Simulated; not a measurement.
# Re2Ga2Si2, PBE: a self-consistent calculation at fixed positions

Program: an electronic-structure code (development build), plane waves with its own PAW datasets. The cell matches entry 4345680 of the Crystallography Open Database, at 1.005 times its volume per atom.

## Input

Lengths are in Å, energies in eV and positions fractional. Keys for the starting density, mixing and convergence are left out.

```yaml
crystal:
  lattice:
    - [3.199382, 0.0, 0.0]
    - [0.0, 3.199382, 0.0]
    - [0.0, 0.0, 8.067066]
  atoms:
    - { symbol: Re, position: [0.75, 0.75, 0.73063] }
    - { symbol: Re, position: [0.25, 0.25, 0.26937] }
    - { symbol: Ga, position: [0.25, 0.25, 0.9146] }
    - { symbol: Ga, position: [0.75, 0.75, 0.0854] }
    - { symbol: Si, position: [0.75, 0.75, 0.4152] }
    - { symbol: Si, position: [0.25, 0.25, 0.5848] }
kpoints:
  mp_grid: { grid: [6, 6, 3], shift: [0.0, 0.0, 0.5] }
magnetization:
  spin_polarized: false
scf:
  occupations: { method: fermi_dirac }
  lower_state_search: "off"
hamiltonian:
  pseudopotentials: { kind: paw }
  xc: pbe
basis:
  ecutwfc: 420
```

## Result

- Free energy: -30575.5420 eV per cell, -5095.9237 eV per atom (its zero depends on the PAW datasets)
- Energy extrapolated to zero smearing: -30575.5366 eV per cell
- Valence electrons: 64
- k-points at the start of the run: 20
- Spin: not polarised

Electrons near each atom are the smooth valence density's integral over a sphere (radii in Å: Re 1.40, Ga 1.40, Si 1.40). The spheres may overlap, only waves up to 11 Å⁻¹ are summed, and the values aren't ionic charges.

| Atom | Electrons |
|---|---|
| Re 1 | 13.91 |
| Re 2 | 13.91 |
| Ga 3 | 12.42 |
| Ga 4 | 12.42 |
| Si 5 | 3.95 |
| Si 6 | 3.95 |

Long-wave Fourier components of the smooth valence density, as its integral over the cell times exp(-iG·r), in electrons:

| h k l | d, Å | Re | Im |
|---|---|---|---|
| 0 0 1 | 8.067 | 11.9 | 0.00 |
| 0 0 2 | 4.034 | -8.71 | 0.00 |
| 0 1 1 | 2.974 | -5.96 | 0.00 |
| 0 1 -1 | 2.974 | 5.96 | 0.00 |
| 1 0 1 | 2.974 | -5.96 | 0.00 |
| 1 0 -1 | 2.974 | 5.96 | 0.00 |
| 0 0 3 | 2.689 | 4.65 | 0.00 |
| 0 1 2 | 2.507 | 16.6 | 0.00 |
| 0 1 -2 | 2.507 | -16.6 | 0.00 |
| 1 0 2 | 2.507 | 16.6 | 0.00 |
| 1 0 -2 | 2.507 | -16.6 | 0.00 |
| 1 1 0 | 2.262 | -27.0 | 0.00 |
| 1 -1 0 | 2.262 | 27.0 | 0.00 |
| 1 1 1 | 2.178 | -11.1 | 0.00 |

This state isn't known to be the ground state.
